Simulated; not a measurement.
# CoSiCd2S4, r2SCAN: a self-consistent calculation at fixed positions

Program: an electronic-structure code (development build), plane waves with its own PAW datasets. The cell is a known structure type with other elements put in, at an estimated volume. It was generated, and needn't be a real material.

## Input

Lengths are in Å, energies in eV and positions fractional. Keys for the starting density, mixing and convergence are left out.

```yaml
crystal:
  lattice:
    - [0.0, 5.502693, 0.0]
    - [5.502693, 0.0, 0.0]
    - [2.751346, 2.751346, -5.391476]
  atoms:
    - { symbol: Co, position: [0.0, 0.0, 0.0] }
    - { symbol: Si, position: [0.5, 0.5, 0.0] }
    - { symbol: Cd, position: [0.75, 0.25, 0.5] }
    - { symbol: Cd, position: [0.25, 0.75, 0.5] }
    - { symbol: S, position: [0.3931, 0.3931, 0.7534] }
    - { symbol: S, position: [0.6069, 0.1465, 0.2466] }
    - { symbol: S, position: [0.8535, 0.8535, 0.7534] }
    - { symbol: S, position: [0.1465, 0.6069, 0.2466] }
kpoints:
  mp_grid: { grid: [4, 4, 4], shift: [0.0, 0.0, 0.5] }
magnetization:
  spin_polarized: false
scf:
  occupations: { method: methfessel_paxton, width: 0.0296 }
  lower_state_search: "off"
hamiltonian:
  pseudopotentials: { kind: paw }
  xc: r2scan
basis:
  ecutwfc: 500
```

## Result

- Free energy: -25931.2587 eV per cell, -3241.4073 eV per atom (its zero depends on the PAW datasets)
- Energy extrapolated to zero smearing: -25931.2583 eV per cell
- Valence electrons: 85
- k-points at the start of the run: 11
- Spin: not polarised

Electrons near each atom are the smooth valence density's integral over a sphere (radii in Å: Co 1.39, Si 1.40, Cd 1.40, S 1.32). The spheres may overlap, only waves up to 11 Å⁻¹ are summed, and the values aren't ionic charges.

| Atom | Electrons |
|---|---|
| Co 1 | 16.31 |
| Si 2 | 3.63 |
| Cd 3 | 19.03 |
| Cd 4 | 19.03 |
| S 5 | 5.55 |
| S 6 | 5.55 |
| S 7 | 5.55 |
| S 8 | 5.55 |

Long-wave Fourier components of the smooth valence density, as its integral over the cell times exp(-iG·r), in electrons:

| h k l | d, Å | Re | Im |
|---|---|---|---|
| 0 0 1 | 5.391 | -16.3 | 0.00 |
| 0 1 1 | 4.901 | 11.2 | 0.00 |
| 1 0 1 | 4.901 | 11.2 | 0.00 |
| 0 1 0 | 4.901 | 11.2 | 0.00 |
| 1 0 0 | 4.901 | 11.2 | 0.00 |
| 1 1 1 | 3.891 | -14.9 | 0.00 |
| 1 -1 0 | 3.891 | -14.9 | 0.00 |
| 1 1 2 | 3.155 | 41.8 | -11.2 |
| 1 -1 1 | 3.155 | 41.8 | 11.2 |
| 1 -1 -1 | 3.155 | 41.8 | -11.2 |
| 1 1 0 | 3.155 | 41.8 | 11.2 |
| 0 1 2 | 3.009 | 12.7 | 0.00 |
| 1 0 2 | 3.009 | 12.7 | 0.00 |
| 0 1 -1 | 3.009 | 12.7 | 0.00 |

This state isn't known to be the ground state.
